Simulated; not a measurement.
# Cs2Co2Cl6, HSE06: a self-consistent calculation at fixed positions

Program: an electronic-structure code (development build), plane waves with its own PAW datasets. The cell matches entry 1539115 of the Crystallography Open Database, at 0.979 times its volume per atom.

## Input

Lengths are in Å, energies in eV and positions fractional. Keys for the starting density, mixing and convergence are left out.

```yaml
crystal:
  lattice:
    - [7.150832, 0.0, 0.0]
    - [-3.575416, 6.192804, 0.0]
    - [0.0, 0.0, 5.988731]
  atoms:
    - { symbol: Cs, position: [0.3333, 0.6667, 0.75] }
    - { symbol: Cs, position: [0.6666, 0.3333, 0.25] }
    - { symbol: Co, position: [0.0, 0.0, 0.0] }
    - { symbol: Co, position: [0.0, 0.0, 0.5] }
    - { symbol: Cl, position: [0.1545, 0.8455, 0.25] }
    - { symbol: Cl, position: [0.309, 0.1545, 0.75] }
    - { symbol: Cl, position: [0.1545, 0.309, 0.25] }
    - { symbol: Cl, position: [0.8455, 0.1545, 0.75] }
    - { symbol: Cl, position: [0.691, 0.8455, 0.25] }
    - { symbol: Cl, position: [0.8455, 0.691, 0.75] }
kpoints:
  mp_grid: { grid: [2, 2, 2], shift: [0, 0, 0] }
magnetization:
  spin_polarized: false
scf:
  occupations: { method: fermi_dirac, width: 0.0202 }
hamiltonian:
  pseudopotentials: { kind: paw }
  xc: hse06
basis:
  ecutwfc: 420
```

## Result

The hybrid ran on the mesh above. Its free energy and density were then corrected to a 3×3×3 mesh, by adding the change that a PBE run showed between the two meshes.

- Free energy: -28091.6252 eV per cell, -2809.1625 eV per atom (its zero depends on the PAW datasets)
- Valence electrons: 94
- k-points at the start of the run: 6
- Spin: not polarised

Electrons near each atom are the smooth valence density's integral over a sphere (radii in Å: Cs 1.40, Co 1.39, Cl 1.28). The spheres may overlap, only waves up to 11 Å⁻¹ are summed, and the values aren't ionic charges.

| Atom | Electrons |
|---|---|
| Cs 1 | 6.70 |
| Cs 2 | 6.70 |
| Co 3 | 16.36 |
| Co 4 | 16.36 |
| Cl 5 | 6.25 |
| Cl 6 | 6.25 |
| Cl 7 | 6.25 |
| Cl 8 | 6.25 |
| Cl 9 | 6.25 |
| Cl 10 | 6.25 |

Long-wave Fourier components of the smooth valence density, as its integral over the cell times exp(-iG·r), in electrons:

| h k l | d, Å | Re | Im |
|---|---|---|---|
| 0 1 0 | 6.193 | 33.7 | 0.00 |
| 1 0 0 | 6.193 | 33.7 | 0.00 |
| 1 -1 0 | 6.193 | 33.7 | 0.00 |
| 0 1 1 | 4.305 | -1.52 | 0.00 |
| 0 1 -1 | 4.305 | 1.52 | 0.00 |
| 1 0 1 | 4.305 | 1.52 | 0.00 |
| 1 0 -1 | 4.305 | -1.52 | 0.00 |
| 1 -1 1 | 4.305 | -1.52 | 0.00 |
| 1 -1 -1 | 4.305 | 1.52 | 0.00 |
| 1 1 0 | 3.575 | 26.7 | 0.00 |
| 1 -2 0 | 3.575 | 26.7 | 0.00 |
| 2 -1 0 | 3.575 | 26.7 | 0.01 |
| 0 2 0 | 3.096 | 11.4 | 0.00 |
| 2 0 0 | 3.096 | 11.5 | 0.00 |

A later search on this cell and these settings reached a state 68 meV per atom lower, so the state above isn't the ground state.
